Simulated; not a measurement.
# ZrO3, a composed functional: a self-consistent calculation at fixed positions

Program: an electronic-structure code (development build), plane waves with its own PAW datasets. The system is an isolated atom, molecule or cluster in a periodic box.

## Input

Lengths are in Å, energies in eV and positions fractional. Keys for the starting density, mixing and convergence are left out.

```yaml
crystal:
  lattice:
    - [13.842339, 0.0, 0.0]
    - [0.0, 13.44614, 0.0]
    - [0.0, 0.0, 15.273698]
  atoms:
    - { symbol: Zr, position: [0.510582489, 0.553295295, 0.501359515] }
    - { symbol: O, position: [0.579490398, 0.54396639, 0.38110195] }
    - { symbol: O, position: [0.439993589, 0.567099818, 0.61889805] }
    - { symbol: O, position: [0.420509602, 0.432900182, 0.48542515] }
kpoints:
  mp_grid: { grid: [1, 1, 1], shift: [0, 0, 0] }
magnetization:
  spin_polarized: false
scf:
  occupations: { method: fermi_dirac }
hamiltonian:
  pseudopotentials: { kind: paw }
  xc:
    exchange: pbe
    correlation: pbe
    exx: { coeff: 0.111, omega: 0.316 }
basis:
  ecutwfc: 420
```

## Result

- Free energy: -5879.1792 eV per cell, -1469.7948 eV per atom (its zero depends on the PAW datasets)
- Valence electrons: 30
- k-points at the start of the run: 1
- Spin: not polarised

Electrons near each atom are the smooth valence density's integral over a sphere (radii in Å: Zr 1.40, O 0.95). The spheres may overlap, only waves up to 11 Å⁻¹ are summed, and the values aren't ionic charges.

| Atom | Electrons |
|---|---|
| Zr 1 | 10.04 |
| O 2 | 5.40 |
| O 3 | 5.39 |
| O 4 | 5.34 |

Long-wave Fourier components of the smooth valence density, as its integral over the cell times exp(-iG·r), in electrons:

| h k l | d, Å | Re | Im |
|---|---|---|---|
| 0 0 1 | 15.274 | -26.0 | -0.53 |
| 1 0 0 | 13.842 | -27.3 | -1.63 |
| 0 1 0 | 13.446 | -27.4 | 5.11 |
| 1 0 1 | 10.257 | 27.1 | 2.01 |
| 1 0 -1 | 10.257 | 20.3 | 1.56 |
| 0 1 1 | 10.092 | 22.8 | -3.18 |
| 0 1 -1 | 10.092 | 24.5 | -4.56 |
| 1 1 0 | 9.645 | 23.6 | -3.58 |
| 1 -1 0 | 9.645 | 26.2 | 6.19 |
| 1 1 1 | 8.155 | -22.6 | 3.20 |
| 1 1 -1 | 8.155 | -18.0 | 1.38 |
| 1 -1 1 | 8.155 | -26.8 | -6.93 |
| 1 -1 -1 | 8.155 | -19.0 | -3.58 |
| 0 0 2 | 7.637 | 16.4 | 1.00 |

This state isn't known to be the ground state.
